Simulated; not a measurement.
# Br6SnGaO, PBE with spin-orbit coupling: a self-consistent calculation at fixed positions

Program: an electronic-structure code (development build), plane waves with its own PAW datasets. The cell is a crystal's, with a point defect. It was generated, and needn't be a real material.

## Input

Lengths are in Å, energies in eV and positions fractional. Keys for the starting density, mixing and convergence are left out.

```yaml
crystal:
  lattice:
    - [0.009464, 4.909577, 4.891548]
    - [4.911951, 0.001469, 4.899543]
    - [4.902749, 4.908369, 0.010671]
  atoms:
    - { symbol: Br, position: [0.75334, 0.250387, 0.251203] }
    - { symbol: Br, position: [0.239014, 0.742666, 0.261283] }
    - { symbol: Br, position: [0.257026, 0.74446, 0.738692] }
    - { symbol: Br, position: [0.747341, 0.231581, 0.756169] }
    - { symbol: Br, position: [0.254368, 0.247721, 0.751804] }
    - { symbol: Br, position: [0.730669, 0.753675, 0.260923] }
    - { symbol: Sn, position: [0.49705, 0.506137, 0.495503] }
    - { symbol: Ga, position: [0.248273, 0.245498, 0.259581] }
    - { symbol: O, position: [0.736363, 0.748925, 0.754019] }
kpoints:
  mp_grid: { grid: [3, 3, 3], shift: [0.0, 0.5, 0.5] }
magnetization:
  noncollinear: true
  spin_orbit: true
scf:
  occupations: { method: fermi_dirac, width: 0.0995 }
hamiltonian:
  pseudopotentials: { kind: paw_fr }
  xc: pbe
basis:
  ecutwfc: 420
```

## Result

- Free energy: -27073.4444 eV per cell, -3008.1605 eV per atom (its zero depends on the PAW datasets)
- Energy extrapolated to zero smearing: -27073.2308 eV per cell
- Valence electrons: 75
- k-points at the start of the run: 14
- Spin: spinor wavefunctions, with every site's spin moment under 0.01 μB

Electrons near each atom are the smooth valence density's integral over a sphere (radii in Å: Br 1.40, Sn 1.40, Ga 1.40, O 0.95). The spheres may overlap, only waves up to 11 Å⁻¹ are summed, and the values aren't ionic charges.

| Atom | Electrons |
|---|---|
| Br 1 | 6.08 |
| Br 2 | 6.11 |
| Br 3 | 6.15 |
| Br 4 | 6.05 |
| Br 5 | 6.08 |
| Br 6 | 6.15 |
| Sn 7 | 12.76 |
| Ga 8 | 11.38 |
| O 9 | 5.11 |

Long-wave Fourier components of the smooth valence density, as its integral over the cell times exp(-iG·r), in electrons:

| h k l | d, Å | Re | Im |
|---|---|---|---|
| 1 1 1 | 5.667 | -12.0 | 5.56 |
| 0 1 0 | 5.665 | -10.9 | -5.20 |
| 1 0 0 | 5.652 | -12.6 | -5.93 |
| 0 0 1 | 5.650 | -13.0 | -5.96 |
| 1 0 1 | 4.908 | 4.54 | 0.91 |
| 0 1 1 | 4.903 | 4.53 | -0.33 |
| 1 1 0 | 4.890 | 4.51 | -0.51 |
| 1 2 1 | 3.469 | 16.0 | 0.97 |
| 1 1 2 | 3.469 | 16.1 | -0.95 |
| 1 -1 0 | 3.469 | 16.0 | 1.72 |
| 2 1 1 | 3.465 | 16.1 | -0.42 |
| 0 1 -1 | 3.463 | 16.1 | -0.94 |
| 1 0 -1 | 3.456 | 16.1 | 1.64 |
| 2 1 2 | 2.960 | -9.92 | -5.12 |

A later search on this cell and these settings reached a state 104 meV per atom lower, so the state above isn't the ground state.
